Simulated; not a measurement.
# TmPt3, a composed functional: a self-consistent calculation at fixed positions

Program: an electronic-structure code (development build), plane waves with its own PAW datasets. The cell matches entry 1523571 of the Crystallography Open Database, at 0.995 times its volume per atom.

## Input

Lengths are in Å, energies in eV and positions fractional. Keys for the starting density, mixing and convergence are left out.

```yaml
crystal:
  lattice:
    - [4.03258589, 0.0, 0.0]
    - [0.0, 4.03258589, 0.0]
    - [0.0, 0.0, 4.03258589]
  atoms:
    - { symbol: Tm, position: [0.0, 0.0, 0.0] }
    - { symbol: Pt, position: [0.0, 0.5, 0.5] }
    - { symbol: Pt, position: [0.5, 0.0, 0.5] }
    - { symbol: Pt, position: [0.5, 0.5, 0.0] }
kpoints:
  mp_grid: { grid: [5, 5, 5], shift: [0.5, 0.5, 0.5] }
magnetization:
  spin_polarized: false
scf:
  occupations: { method: gaussian, width: 0.0299 }
  lower_state_search: "off"
hamiltonian:
  pseudopotentials: { kind: paw }
  xc: { exchange: pbe, correlation: pbe }
basis:
  ecutwfc: 420
```

## Result

- Free energy: -50483.0775 eV per cell, -12620.7694 eV per atom (its zero depends on the PAW datasets)
- Energy extrapolated to zero smearing: -50483.0734 eV per cell
- Valence electrons: 77
- k-points at the start of the run: 10
- Spin: not polarised

Electrons near each atom are the smooth valence density's integral over a sphere (radii in Å: Tm 1.40, Pt 1.40). The spheres may overlap, only waves up to 11 Å⁻¹ are summed, and the values aren't ionic charges.

| Atom | Electrons |
|---|---|
| Tm 1 | 21.17 |
| Pt 2 | 17.04 |
| Pt 3 | 17.04 |
| Pt 4 | 17.04 |

Long-wave Fourier components of the smooth valence density, as its integral over the cell times exp(-iG·r), in electrons:

| h k l | d, Å | Re | Im |
|---|---|---|---|
| 0 0 1 | 4.033 | 4.77 | 0.00 |
| 0 1 0 | 4.033 | 4.77 | 0.00 |
| 1 0 0 | 4.033 | 4.77 | 0.00 |
| 0 1 1 | 2.852 | 4.93 | 0.00 |
| 0 1 -1 | 2.852 | 4.93 | 0.00 |
| 1 0 1 | 2.852 | 4.93 | 0.00 |
| 1 0 -1 | 2.852 | 4.93 | 0.00 |
| 1 1 0 | 2.852 | 4.93 | 0.00 |
| 1 -1 0 | 2.852 | 4.93 | 0.00 |
| 1 1 1 | 2.328 | 37.4 | 0.00 |
| 1 1 -1 | 2.328 | 37.4 | 0.00 |
| 1 -1 1 | 2.328 | 37.4 | 0.00 |
| 1 -1 -1 | 2.328 | 37.4 | 0.00 |
| 0 0 2 | 2.016 | 31.0 | 0.00 |

This state isn't known to be the ground state.
